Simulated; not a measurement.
# NClSr2, a composed functional: a self-consistent calculation at fixed positions

Program: an electronic-structure code (development build), plane waves with its own PAW datasets. The cell matches entry 1528370 of the Crystallography Open Database, at 0.996 times its volume per atom.

## Input

Lengths are in Å, energies in eV and positions fractional. Keys for the starting density, mixing and convergence are left out.

```yaml
crystal:
  lattice:
    - [1.941524, 3.362811, 0.0]
    - [-1.941524, 3.362811, 0.0]
    - [0.0, -2.241874, 6.955953]
  atoms:
    - { symbol: "N", position: [0.5, 0.5, 0.5] }
    - { symbol: Cl, position: [0.0, 0.0, 0.0] }
    - { symbol: Sr, position: [0.2308, 0.2308, 0.6924] }
    - { symbol: Sr, position: [0.7692, 0.7692, 0.3076] }
kpoints:
  mp_grid: { grid: [5, 5, 3], shift: [0.0, 0.0, 0.0] }
magnetization:
  spin_polarized: false
scf:
  occupations: { method: fermi_dirac }
  lower_state_search: "off"
hamiltonian:
  pseudopotentials: { kind: paw }
  xc: { exchange: r2scan, correlation: pbe }
basis:
  ecutwfc: 500
```

## Result

- Free energy: -8584.7279 eV per cell, -2146.1820 eV per atom (its zero depends on the PAW datasets)
- Energy extrapolated to zero smearing: -8584.7279 eV per cell
- Valence electrons: 32
- k-points at the start of the run: 24
- Spin: not polarised

Electrons near each atom are the smooth valence density's integral over a sphere (radii in Å: N 1.02, Cl 1.28, Sr 1.40). The spheres may overlap, only waves up to 11 Å⁻¹ are summed, and the values aren't ionic charges.

| Atom | Electrons |
|---|---|
| N 1 | 4.74 |
| Cl 2 | 6.30 |
| Sr 3 | 8.12 |
| Sr 4 | 8.12 |

Long-wave Fourier components of the smooth valence density, as its integral over the cell times exp(-iG·r), in electrons:

| h k l | d, Å | Re | Im |
|---|---|---|---|
| 0 0 1 | 6.956 | -4.72 | 0.00 |
| 0 0 2 | 3.478 | 0.16 | 0.00 |
| 0 1 0 | 3.320 | 1.32 | 0.00 |
| 1 1 -1 | 3.320 | 1.32 | 0.00 |
| 1 0 0 | 3.320 | 1.32 | 0.00 |
| 0 1 -1 | 3.201 | -2.06 | 0.00 |
| 1 1 0 | 3.201 | -2.06 | 0.00 |
| 1 0 -1 | 3.201 | -2.06 | 0.00 |
| 0 1 1 | 2.826 | 14.4 | 0.00 |
| 1 0 1 | 2.826 | 14.4 | 0.00 |
| 1 1 -2 | 2.826 | 14.4 | 0.00 |
| 0 1 -2 | 2.619 | 4.16 | 0.00 |
| 1 1 1 | 2.619 | 4.16 | 0.00 |
| 1 0 -2 | 2.619 | 4.16 | 0.00 |

This state isn't known to be the ground state.
